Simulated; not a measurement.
# CuCrS2, a composed functional: a self-consistent calculation at fixed positions

Program: an electronic-structure code (development build), plane waves with its own PAW datasets. The cell matches entry 9012113 of the Crystallography Open Database, at 0.986 times its volume per atom.

## Input

Lengths are in Å, energies in eV and positions fractional. Keys for the starting density, mixing and convergence are left out.

```yaml
crystal:
  lattice:
    - [1.73235947, 1.00018231, 6.20282427]
    - [-1.73235947, 1.00018231, 6.20282427]
    - [0.0, -2.00035467, 6.20282427]
  atoms:
    - { symbol: Cu, position: [0.1481, 0.1481, 0.1481] }
    - { symbol: Cr, position: [0.0, 0.0, 0.0] }
    - { symbol: S, position: [0.2657, 0.2657, 0.2657] }
    - { symbol: S, position: [0.7425, 0.7425, 0.7425] }
kpoints:
  mp_grid: { grid: [6, 6, 6], shift: [0.5, 0.5, 0.5] }
magnetization:
  spin_polarized: false
scf:
  occupations: { method: fermi_dirac }
  lower_state_search: "off"
hamiltonian:
  pseudopotentials: { kind: paw }
  xc:
    exchange: { pbe: { weight: 1.0, kappa: 0.869, mu: 0.1706 } }
    correlation: lyp
basis:
  ecutwfc: 420
```

## Result

- Free energy: -11756.2416 eV per cell, -2939.0604 eV per atom (its zero depends on the PAW datasets)
- Energy extrapolated to zero smearing: -11756.1484 eV per cell
- Valence electrons: 45
- k-points at the start of the run: 28
- Spin: not polarised

Electrons near each atom are the smooth valence density's integral over a sphere (radii in Å: Cu 1.40, Cr 1.40, S 1.32). The spheres may overlap, only waves up to 11 Å⁻¹ are summed, and the values aren't ionic charges.

| Atom | Electrons |
|---|---|
| Cu 1 | 18.64 |
| Cr 2 | 13.51 |
| S 3 | 5.53 |
| S 4 | 5.53 |

Long-wave Fourier components of the smooth valence density, as its integral over the cell times exp(-iG·r), in electrons:

| h k l | d, Å | Re | Im |
|---|---|---|---|
| 1 1 1 | 6.203 | -1.94 | -6.18 |
| 2 2 2 | 3.101 | 15.9 | 10.3 |
| 0 0 1 | 2.962 | 17.6 | -11.6 |
| 0 1 0 | 2.962 | 17.6 | -11.6 |
| 1 0 0 | 2.962 | 17.6 | -11.6 |
| 1 1 0 | 2.856 | 0.24 | -13.4 |
| 0 1 1 | 2.856 | 0.24 | -13.4 |
| 1 0 1 | 2.856 | 0.24 | -13.4 |
| 1 1 2 | 2.522 | 0.55 | 6.95 |
| 1 2 1 | 2.522 | 0.55 | 6.95 |
| 2 1 1 | 2.522 | 0.55 | 6.95 |
| 1 2 2 | 2.336 | 5.88 | 12.8 |
| 2 1 2 | 2.336 | 5.88 | 12.8 |
| 2 2 1 | 2.336 | 5.88 | 12.8 |

This state isn't known to be the ground state.
